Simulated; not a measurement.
# Li2BiDyO6, r2SCAN: a self-consistent calculation at fixed positions

Program: an electronic-structure code (development build), plane waves with its own PAW datasets. The cell is a slab in vacuum. It was generated, and needn't be a real material.

## Input

Lengths are in Å, energies in eV and positions fractional. Keys for the starting density, mixing and convergence are left out.

```yaml
crystal:
  lattice:
    - [5.485893, 0.0, 0.0]
    - [-2.74287, -4.772977, 0.0]
    - [0.0, 0.0, 20.58422244]
  atoms:
    - { symbol: Li, position: [0.443245, 0.540908, 0.58706237] }
    - { symbol: Li, position: [0.120349, 0.847798, 0.46625495] }
    - { symbol: Bi, position: [0.781446, 0.198279, 0.52624421] }
    - { symbol: Dy, position: [0.441251, 0.549373, 0.41293763] }
    - { symbol: O, position: [0.127471, 0.386364, 0.4786165] }
    - { symbol: O, position: [0.934579, 0.017244, 0.57102311] }
    - { symbol: O, position: [0.452107, 0.033591, 0.58035117] }
    - { symbol: O, position: [0.623719, 0.348728, 0.475615] }
    - { symbol: O, position: [0.921859, 0.518236, 0.57627719] }
    - { symbol: O, position: [0.612922, 0.870647, 0.47332534] }
kpoints:
  mp_grid: { grid: [4, 4, 1], shift: [0.0, 0.5, 0.0] }
magnetization:
  spin_polarized: false
scf:
  occupations: { method: gaussian, width: 0.1054 }
  lower_state_search: standard
hamiltonian:
  pseudopotentials: { kind: paw }
  xc: r2scan
efield:
  axis: 3
  dipole_correction: true
basis:
  ecutwfc: 500
```

## Result

- Free energy: -26834.2963 eV per cell, -2683.4296 eV per atom (its zero depends on the PAW datasets)
- Energy extrapolated to zero smearing: -26834.2385 eV per cell
- Valence electrons: 77
- k-points at the start of the run: 8
- Spin: not polarised

Electrons near each atom are the smooth valence density's integral over a sphere (radii in Å: Li 1.40, Bi 1.40, Dy 1.40, O 0.95). The spheres may overlap, only waves up to 11 Å⁻¹ are summed, and the values aren't ionic charges.

| Atom | Electrons |
|---|---|
| Li 1 | 2.17 |
| Li 2 | 2.27 |
| Bi 3 | 14.83 |
| Dy 4 | 18.30 |
| O 5 | 5.82 |
| O 6 | 5.62 |
| O 7 | 5.53 |
| O 8 | 5.84 |
| O 9 | 5.61 |
| O 10 | 5.84 |

Long-wave Fourier components of the smooth valence density, as its integral over the cell times exp(-iG·r), in electrons:

| h k l | d, Å | Re | Im |
|---|---|---|---|
| 0 0 1 | 20.584 | -70.4 | -1.22 |
| 0 0 2 | 10.292 | 53.0 | 1.65 |
| 0 0 3 | 6.861 | -30.0 | -1.24 |
| 0 0 4 | 5.146 | 8.08 | 0.49 |
| 0 1 0 | 4.773 | -10.8 | -8.43 |
| 1 0 0 | 4.756 | -12.8 | 9.43 |
| 1 -1 0 | 4.756 | -1.58 | 17.0 |
| 0 1 1 | 4.650 | 13.1 | 18.8 |
| 0 1 -1 | 4.650 | 4.64 | -1.15 |
| 1 0 1 | 4.634 | 5.43 | -0.38 |
| 1 0 -1 | 4.634 | 15.9 | -19.1 |
| 1 -1 1 | 4.634 | 8.41 | -24.7 |
| 1 -1 -1 | 4.634 | -2.88 | -6.50 |
| 0 1 2 | 4.330 | -11.3 | -26.7 |

This state isn't known to be the ground state.
